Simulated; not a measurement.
# Pt3Zn, PBE: a self-consistent calculation at fixed positions

Program: an electronic-structure code (development build), plane waves with its own PAW datasets. The cell matches entry 1522607 of the Crystallography Open Database, at 1.001 times its volume per atom.

## Input

Lengths are in Å, energies in eV and positions fractional. Keys for the starting density, mixing and convergence are left out.

```yaml
crystal:
  lattice:
    - [3.894658, 0.0, 0.0]
    - [0.0, 3.894658, 0.0]
    - [0.0, 0.0, 3.894658]
  atoms:
    - { symbol: Pt, position: [0.0, 0.5, 0.5] }
    - { symbol: Pt, position: [0.5, 0.0, 0.5] }
    - { symbol: Pt, position: [0.5, 0.5, 0.0] }
    - { symbol: Zn, position: [0.0, 0.0, 0.0] }
kpoints:
  mp_grid: { grid: [5, 5, 5], shift: [0.5, 0.5, 0.5] }
magnetization:
  spin_polarized: false
scf:
  occupations: { method: fermi_dirac }
  lower_state_search: "off"
hamiltonian:
  pseudopotentials: { kind: paw }
  xc: pbe
basis:
  ecutwfc: 420
```

## Result

- Free energy: -40889.4183 eV per cell, -10222.3546 eV per atom (its zero depends on the PAW datasets)
- Energy extrapolated to zero smearing: -40889.3759 eV per cell
- Valence electrons: 66
- k-points at the start of the run: 10
- Spin: not polarised

Electrons near each atom are the smooth valence density's integral over a sphere (radii in Å: Pt 1.40, Zn 1.40). The spheres may overlap, only waves up to 11 Å⁻¹ are summed, and the values aren't ionic charges.

| Atom | Electrons |
|---|---|
| Pt 1 | 17.08 |
| Pt 2 | 17.08 |
| Pt 3 | 17.08 |
| Zn 4 | 11.51 |

Long-wave Fourier components of the smooth valence density, as its integral over the cell times exp(-iG·r), in electrons:

| h k l | d, Å | Re | Im |
|---|---|---|---|
| 0 0 1 | 3.895 | -3.64 | 0.00 |
| 0 1 0 | 3.895 | -3.64 | 0.00 |
| 1 0 0 | 3.895 | -3.64 | 0.00 |
| 0 1 1 | 2.754 | -1.94 | 0.00 |
| 0 1 -1 | 2.754 | -1.94 | 0.00 |
| 1 0 1 | 2.754 | -1.94 | 0.00 |
| 1 0 -1 | 2.754 | -1.94 | 0.00 |
| 1 1 0 | 2.754 | -1.94 | 0.00 |
| 1 -1 0 | 2.754 | -1.94 | 0.00 |
| 1 1 1 | 2.249 | 30.0 | 0.00 |
| 1 1 -1 | 2.249 | 30.0 | 0.00 |
| 1 -1 1 | 2.249 | 30.0 | 0.00 |
| 1 -1 -1 | 2.249 | 30.0 | 0.00 |
| 0 0 2 | 1.947 | 24.4 | 0.00 |

This state isn't known to be the ground state.
